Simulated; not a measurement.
# Cu2O2, r2SCAN +U: a self-consistent calculation at fixed positions

Program: an electronic-structure code (development build), plane waves with its own PAW datasets. The cell is a known structure type with other elements put in, at an estimated volume. It was generated, and needn't be a real material.

## Input

Lengths are in Å, energies in eV and positions fractional. Keys for the starting density, mixing and convergence are left out.

```yaml
crystal:
  lattice:
    - [2.08879048, 2.08879048, 0.0]
    - [-2.08879048, 2.08879048, 0.0]
    - [0.0, 0.0, 4.17758096]
  atoms:
    - { symbol: Cu, position: [0.0, 0.0, 0.0], spin: 1.0 }
    - { symbol: Cu, position: [0.5, 0.5, 0.5], spin: 1.0 }
    - { symbol: O, position: [0.0, 0.0, 0.5] }
    - { symbol: O, position: [0.5, 0.5, 0.0] }
kpoints:
  mp_grid: { grid: [6, 6, 4], shift: [0.5, 0.5, 0.5] }
magnetization:
  spin_polarized: true
scf:
  occupations: { method: gaussian, width: 0.0454 }
  lower_state_search: "off"
hamiltonian:
  pseudopotentials: { kind: paw }
  xc: r2scan
  hubbard:
    projectors: all-electron-ortho-atomic
    sites: [{ species: Cu, l: d, u_eff: 5.21 }]
basis:
  ecutwfc: 500
```

## Result

- Free energy: -14394.6568 eV per cell, -3598.6642 eV per atom (its zero depends on the PAW datasets)
- Energy extrapolated to zero smearing: -14394.6568 eV per cell
- Valence electrons: 50
- k-points at the start of the run: 12
- Spin: collinear
- Total spin moment of the cell: about 2.0 μB

Electrons near each atom are the smooth valence density's integral over a sphere (radii in Å: Cu 1.40, O 0.95). The spheres may overlap, only waves up to 11 Å⁻¹ are summed, and the values aren't ionic charges. The spin moments are the program's own, from other spheres that don't overlap.

| Atom | Electrons | Spin moment, μB |
|---|---|---|
| Cu 1 | 18.73 | 0.80 |
| Cu 2 | 18.73 | 0.80 |
| O 3 | 5.75 | 0.19 |
| O 4 | 5.75 | 0.19 |

Long-wave Fourier components of the smooth valence density, as its integral over the cell times exp(-iG·r), in electrons:

| h k l | d, Å | Re | Im |
|---|---|---|---|
| 0 1 1 | 2.412 | 18.2 | 0.00 |
| 0 1 -1 | 2.412 | 18.2 | 0.00 |
| 1 0 1 | 2.412 | 18.2 | 0.00 |
| 1 0 -1 | 2.412 | 18.2 | 0.00 |
| 0 0 2 | 2.089 | 30.2 | 0.00 |
| 1 1 0 | 2.089 | 29.8 | 0.00 |
| 1 -1 0 | 2.089 | 29.8 | 0.00 |
| 0 2 0 | 1.477 | 20.2 | 0.00 |
| 1 1 2 | 1.477 | 20.5 | 0.00 |
| 1 1 -2 | 1.477 | 20.5 | 0.00 |
| 1 -1 2 | 1.477 | 20.5 | 0.00 |
| 1 -1 -2 | 1.477 | 20.5 | 0.00 |
| 2 0 0 | 1.477 | 20.2 | 0.00 |
| 0 1 3 | 1.260 | 11.6 | 0.00 |

This state isn't known to be the ground state.
